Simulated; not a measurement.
# TbBi, a composed functional: a self-consistent calculation at fixed positions

Program: an electronic-structure code (development build), plane waves with its own PAW datasets. The cell is a known structure type with other elements put in, then strained and with its atoms displaced. It was generated, and needn't be a real material.

## Input

Lengths are in Å, energies in eV and positions fractional. Keys for the starting density, mixing and convergence are left out.

```yaml
crystal:
  lattice:
    - [-0.118682, 3.118082, 3.232794]
    - [3.220395, -0.199729, 3.313841]
    - [3.167834, 3.146569, -0.147169]
  atoms:
    - { symbol: Tb, position: [0.024465, 0.007577, 0.017102] }
    - { symbol: Bi, position: [0.514777, 0.570775, 0.422196] }
kpoints:
  mp_grid: { grid: [5, 5, 5], shift: [0.0, 0.5, 0.5] }
magnetization:
  spin_polarized: false
scf:
  occupations: { method: fermi_dirac, width: 0.0223 }
  lower_state_search: "off"
hamiltonian:
  pseudopotentials: { kind: paw }
  xc:
    exchange: { pbe: { weight: 1.0, kappa: 0.557, mu: 0.1648 } }
    correlation: lyp
basis:
  ecutwfc: 420
```

## Result

- Free energy: -22135.8502 eV per cell, -11067.9251 eV per atom (its zero depends on the PAW datasets)
- Energy extrapolated to zero smearing: -22135.8414 eV per cell
- Valence electrons: 34
- k-points at the start of the run: 63
- Spin: not polarised

Electrons near each atom are the smooth valence density's integral over a sphere (radii in Å: Tb 1.40, Bi 1.40). The spheres may overlap, only waves up to 11 Å⁻¹ are summed, and the values aren't ionic charges.

| Atom | Electrons |
|---|---|
| Tb 1 | 16.81 |
| Bi 2 | 13.04 |

Long-wave Fourier components of the smooth valence density, as its integral over the cell times exp(-iG·r), in electrons:

| h k l | d, Å | Re | Im |
|---|---|---|---|
| 0 1 0 | 3.911 | 4.60 | 3.73 |
| 0 0 1 | 3.823 | 4.70 | -6.15 |
| 1 0 0 | 3.785 | 3.52 | -1.15 |
| 1 1 1 | 3.603 | 3.05 | -3.55 |
| 1 1 0 | 3.340 | 19.9 | -7.05 |
| 0 1 1 | 3.249 | 20.7 | -1.51 |
| 1 0 1 | 3.223 | 19.6 | 0.14 |
| 0 1 -1 | 2.405 | 13.1 | -4.15 |
| 1 0 -1 | 2.356 | 14.2 | -3.56 |
| 1 -1 0 | 2.353 | 14.7 | 0.95 |
| 1 2 1 | 2.303 | 13.5 | -5.81 |
| 2 1 1 | 2.242 | 13.2 | -4.73 |
| 1 1 2 | 2.229 | 12.8 | -1.37 |
| 1 1 -1 | 2.045 | 5.70 | 3.08 |

This state isn't known to be the ground state.
